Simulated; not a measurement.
# Li4Sn2Cu2, a composed functional: a self-consistent calculation at fixed positions

Program: an electronic-structure code (development build), plane waves with its own PAW datasets. The cell is strained, with displaced atoms. It was generated, and needn't be a real material.

## Input

Lengths are in Å, energies in eV and positions fractional. Keys for the starting density, mixing and convergence are left out.

```yaml
crystal:
  lattice:
    - [-3.156477, 6.236242, 3.173295]
    - [3.119577, 0.001734, 3.132928]
    - [3.137326, 3.116553, -0.016015]
  atoms:
    - { symbol: Li, position: [0.255104, 0.775848, 0.495106] }
    - { symbol: Li, position: [0.739064, 0.258707, 0.506938] }
    - { symbol: Sn, position: [0.992134, 0.032016, 0.991537] }
    - { symbol: Sn, position: [0.513561, 0.483368, 0.988428] }
    - { symbol: Cu, position: [0.370876, 0.107121, 0.759749] }
    - { symbol: Cu, position: [0.876712, 0.622412, 0.753134] }
    - { symbol: Li, position: [0.121839, 0.333197, 0.277395] }
    - { symbol: Li, position: [0.613678, 0.865238, 0.261667] }
kpoints:
  mp_grid: { grid: [2, 3, 3], shift: [0, 0, 0] }
magnetization:
  spin_polarized: false
scf:
  occupations: { method: methfessel_paxton, width: 0.1591 }
hamiltonian:
  pseudopotentials: { kind: paw }
  xc: { preset: r2scan0, exx: 0.127 }
basis:
  ecutwfc: 500
```

## Result

The hybrid ran on the mesh above. Its free energy and density were then corrected to a 3×5×5 mesh, by adding the change that an r2SCAN run showed between the two meshes.

- Free energy: -26160.4282 eV per cell, -3270.0535 eV per atom (its zero depends on the PAW datasets)
- Valence electrons: 78
- k-points at the start of the run: 10
- Spin: not polarised

Electrons near each atom are the smooth valence density's integral over a sphere (radii in Å: Li 1.40, Sn 1.40, Cu 1.40). The spheres may overlap, only waves up to 11 Å⁻¹ are summed, and the values aren't ionic charges.

| Atom | Electrons |
|---|---|
| Li 1 | 2.73 |
| Li 2 | 2.76 |
| Sn 3 | 12.37 |
| Sn 4 | 12.37 |
| Cu 5 | 18.51 |
| Cu 6 | 18.59 |
| Li 7 | 2.91 |
| Li 8 | 2.99 |

Long-wave Fourier components of the smooth valence density, as the integral over the cell of the density times exp(-iG·r), in electrons:

| h k l | d, Å | Re | Im |
|---|---|---|---|
| 1 0 0 | 7.271 | 0.13 | 1.12 |
| 0 1 0 | 3.782 | 1.45 | -2.09 |
| 0 1 1 | 3.772 | -0.80 | -2.70 |
| 1 0 1 | 3.767 | -0.26 | 1.30 |
| 2 0 0 | 3.636 | 14.6 | 26.6 |
| 0 0 1 | 3.632 | 15.6 | 28.6 |
| 1 1 1 | 3.608 | 15.3 | -27.0 |
| 1 -1 0 | 3.605 | 13.0 | -27.3 |
| 1 1 0 | 3.151 | -12.7 | -4.41 |
| 1 -1 -1 | 3.138 | -13.3 | 0.43 |
| 2 0 1 | 3.117 | -13.0 | 1.45 |
| 1 0 -1 | 2.899 | -0.42 | 0.43 |
| 2 1 1 | 2.872 | -0.84 | -1.83 |
| 2 -1 0 | 2.865 | 0.72 | 4.27 |

This state isn't known to be the ground state.
